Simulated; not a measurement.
# Cl8Ir4, PBE: a self-consistent calculation at fixed positions

Program: an electronic-structure code (development build), plane waves with its own PAW datasets. The cell is a known structure type with other elements put in, then strained and with its atoms displaced. It was generated, and needn't be a real material.

## Input

Lengths are in Å, energies in eV and positions fractional. Keys for the starting density, mixing and convergence are left out.

```yaml
crystal:
  lattice:
    - [6.285126, 0.057197, -0.001923]
    - [0.057197, 6.006776, 0.024985]
    - [-0.001923, 0.024985, 6.119607]
  atoms:
    - { symbol: Cl, position: [0.395893, 0.376326, 0.381748] }
    - { symbol: Cl, position: [0.113865, 0.604244, 0.873565] }
    - { symbol: Cl, position: [0.855089, 0.11627, 0.608336] }
    - { symbol: Cl, position: [0.641906, 0.902716, 0.108757] }
    - { symbol: Cl, position: [0.609232, 0.613611, 0.601971] }
    - { symbol: Cl, position: [0.890318, 0.368807, 0.116191] }
    - { symbol: Cl, position: [0.103947, 0.857817, 0.382278] }
    - { symbol: Cl, position: [0.347902, 0.106037, 0.907231] }
    - { symbol: Ir, position: [0.993824, 0.993842, 0.975901] }
    - { symbol: Ir, position: [0.494796, 0.016618, 0.489922] }
    - { symbol: Ir, position: [0.485016, 0.507433, 0.022941] }
    - { symbol: Ir, position: [0.000961, 0.496847, 0.488603] }
kpoints:
  mp_grid: { grid: [3, 3, 3], shift: [0.5, 0.5, 0.5] }
magnetization:
  spin_polarized: false
scf:
  occupations: { method: fermi_dirac }
  lower_state_search: "off"
hamiltonian:
  pseudopotentials: { kind: paw }
  xc: pbe
basis:
  ecutwfc: 420
```

## Result

- Free energy: -56371.0089 eV per cell, -4697.5841 eV per atom (its zero depends on the PAW datasets)
- Energy extrapolated to zero smearing: -56370.8132 eV per cell
- Valence electrons: 124
- k-points at the start of the run: 14
- Spin: not polarised

Electrons near each atom are the smooth valence density's integral over a sphere (radii in Å: Cl 1.28, Ir 1.40). The spheres may overlap, only waves up to 11 Å⁻¹ are summed, and the values aren't ionic charges.

| Atom | Electrons |
|---|---|
| Cl 1 | 6.36 |
| Cl 2 | 6.24 |
| Cl 3 | 6.25 |
| Cl 4 | 6.25 |
| Cl 5 | 6.21 |
| Cl 6 | 6.24 |
| Cl 7 | 6.25 |
| Cl 8 | 6.24 |
| Ir 9 | 15.75 |
| Ir 10 | 15.67 |
| Ir 11 | 15.58 |
| Ir 12 | 15.68 |

Long-wave Fourier components of the smooth valence density, as its integral over the cell times exp(-iG·r), in electrons:

| h k l | d, Å | Re | Im |
|---|---|---|---|
| 1 0 0 | 6.284 | 1.01 | -0.50 |
| 0 0 1 | 6.119 | -0.23 | -2.80 |
| 0 1 0 | 6.006 | 0.15 | -1.14 |
| 1 0 -1 | 4.386 | 0.97 | -5.50 |
| 1 1 0 | 4.383 | 0.42 | 4.33 |
| 1 0 1 | 4.383 | 1.76 | 2.14 |
| 0 1 1 | 4.304 | 0.82 | 4.66 |
| 1 -1 0 | 4.302 | -0.32 | 0.83 |
| 0 1 -1 | 4.269 | 2.34 | -1.91 |
| 1 1 1 | 3.572 | 32.0 | 0.70 |
| 1 1 -1 | 3.554 | 29.6 | -2.06 |
| 1 -1 -1 | 3.530 | 33.2 | 2.16 |
| 1 -1 1 | 3.509 | 31.9 | 4.49 |
| 2 0 0 | 3.142 | 41.9 | 3.07 |

This state isn't known to be the ground state.
